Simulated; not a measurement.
# AgN2C2S2, r2SCAN0: a self-consistent calculation at fixed positions

Program: an electronic-structure code (development build), plane waves with its own PAW datasets. The cell is a known structure type with other elements put in, at an estimated volume. It was generated, and needn't be a real material.

## Input

Lengths are in Å, energies in eV and positions fractional. Keys for the starting density, mixing and convergence are left out.

```yaml
crystal:
  lattice:
    - [0.0, 3.956324, 0.0]
    - [5.521673, -1.978162, 0.0]
    - [1.676984, 0.0, -6.109924]
  atoms:
    - { symbol: Ag, position: [0.0, 0.0, 0.0] }
    - { symbol: "N", position: [0.8555, 0.711, 0.8277] }
    - { symbol: "N", position: [0.1445, 0.289, 0.1723] }
    - { symbol: C, position: [0.7535, 0.507, 0.7722] }
    - { symbol: C, position: [0.2465, 0.493, 0.2278] }
    - { symbol: S, position: [0.6257, 0.2514, 0.7279] }
    - { symbol: S, position: [0.3743, 0.7486, 0.2721] }
kpoints:
  mp_grid: { grid: [3, 2, 2], shift: [0, 0, 0] }
magnetization:
  spin_polarized: false
scf:
  occupations: { method: fermi_dirac, width: 0.0182 }
hamiltonian:
  pseudopotentials: { kind: paw }
  xc: r2scan0
basis:
  ecutwfc: 500
```

## Result

The hybrid ran on the mesh above. Its free energy and density were then corrected to a 5×4×3 mesh, by adding the change that an r2SCAN run showed between the two meshes.

- Free energy: -10681.6543 eV per cell, -1525.9506 eV per atom (its zero depends on the PAW datasets)
- Valence electrons: 49
- k-points at the start of the run: 8
- Spin: not polarised

Electrons near each atom are the smooth valence density's integral over a sphere (radii in Å: Ag 1.40, N 1.02, C 1.06, S 1.32). The spheres may overlap, only waves up to 11 Å⁻¹ are summed, and the values aren't ionic charges.

| Atom | Electrons |
|---|---|
| Ag 1 | 18.03 |
| N 2 | 5.11 |
| N 3 | 5.11 |
| C 4 | 4.72 |
| C 5 | 4.72 |
| S 6 | 5.86 |
| S 7 | 5.86 |

Long-wave Fourier components of the smooth valence density, as its integral over the cell times exp(-iG·r), in electrons:

| h k l | d, Å | Re | Im |
|---|---|---|---|
| 0 0 1 | 6.110 | 20.8 | 0.00 |
| 0 1 0 | 5.325 | 7.66 | 0.00 |
| 0 1 1 | 4.673 | 14.6 | 0.00 |
| 1 0 0 | 3.709 | 14.4 | 0.00 |
| 1 -1 0 | 3.709 | 14.4 | 0.00 |
| 0 1 -1 | 3.573 | 12.7 | 0.00 |
| 1 -1 -1 | 3.308 | 2.09 | 0.00 |
| 1 0 1 | 3.308 | 2.09 | 0.00 |
| 0 0 2 | 3.055 | -0.34 | 0.00 |
| 1 0 -1 | 3.048 | 28.0 | 0.00 |
| 1 -1 1 | 3.048 | 28.0 | 0.00 |
| 0 1 2 | 3.017 | 11.1 | 0.00 |
| 0 2 1 | 2.718 | 13.1 | 0.00 |
| 0 2 0 | 2.662 | 5.70 | 0.00 |

This state isn't known to be the ground state.
